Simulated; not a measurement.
# Ag2Se2K2, PBE: a self-consistent calculation at fixed positions

Program: an electronic-structure code (development build), plane waves with its own PAW datasets. The cell matches entry 1509424 of the Crystallography Open Database, at 1.004 times its volume per atom.

## Input

Lengths are in Å, energies in eV and positions fractional. Keys for the starting density, mixing and convergence are left out.

```yaml
crystal:
  lattice:
    - [4.52525, 0.0, 0.0]
    - [0.0, 4.52525, 0.0]
    - [0.0, 0.0, 7.598817]
  atoms:
    - { symbol: Ag, position: [0.0, 0.0, 0.0] }
    - { symbol: Ag, position: [0.5, 0.5, 0.0] }
    - { symbol: Se, position: [0.0, 0.5, 0.2158] }
    - { symbol: Se, position: [0.5, 0.0, 0.7842] }
    - { symbol: K, position: [0.0, 0.5, 0.6579] }
    - { symbol: K, position: [0.5, 0.0, 0.3421] }
kpoints:
  mp_grid: { grid: [4, 4, 3], shift: [0.0, 0.0, 0.0] }
magnetization:
  spin_polarized: false
scf:
  occupations: { method: fermi_dirac }
  lower_state_search: "off"
hamiltonian:
  pseudopotentials: { kind: paw }
  xc: pbe
basis:
  ecutwfc: 420
```

## Result

- Free energy: -29198.7959 eV per cell, -4866.4660 eV per atom (its zero depends on the PAW datasets)
- Energy extrapolated to zero smearing: -29198.7928 eV per cell
- Valence electrons: 88
- k-points at the start of the run: 12
- Spin: not polarised

Electrons near each atom are the smooth valence density's integral over a sphere (radii in Å: Ag 1.40, Se 1.40, K 1.40). The spheres may overlap, only waves up to 11 Å⁻¹ are summed, and the values aren't ionic charges.

| Atom | Electrons |
|---|---|
| Ag 1 | 17.99 |
| Ag 2 | 17.99 |
| Se 3 | 15.01 |
| Se 4 | 15.01 |
| K 5 | 7.86 |
| K 6 | 7.86 |

Long-wave Fourier components of the smooth valence density, as the integral over the cell of the density times exp(-iG·r), in electrons:

| h k l | d, Å | Re | Im |
|---|---|---|---|
| 0 0 1 | 7.599 | 33.2 | 0.00 |
| 0 1 1 | 3.888 | 0.00 | 14.4 |
| 0 1 -1 | 3.888 | 0.00 | -14.4 |
| 1 0 1 | 3.888 | 0.00 | -14.4 |
| 1 0 -1 | 3.888 | 0.00 | 14.4 |
| 0 0 2 | 3.799 | 1.40 | 0.00 |
| 1 1 0 | 3.200 | -6.98 | 0.00 |
| 1 -1 0 | 3.200 | -6.98 | 0.00 |
| 1 1 1 | 2.949 | 25.9 | 0.00 |
| 1 1 -1 | 2.949 | 25.9 | 0.00 |
| 1 -1 1 | 2.949 | 25.9 | 0.00 |
| 1 -1 -1 | 2.949 | 25.9 | 0.00 |
| 0 1 2 | 2.910 | 0.00 | 17.8 |
| 0 1 -2 | 2.910 | 0.00 | -17.8 |

This state isn't known to be the ground state.
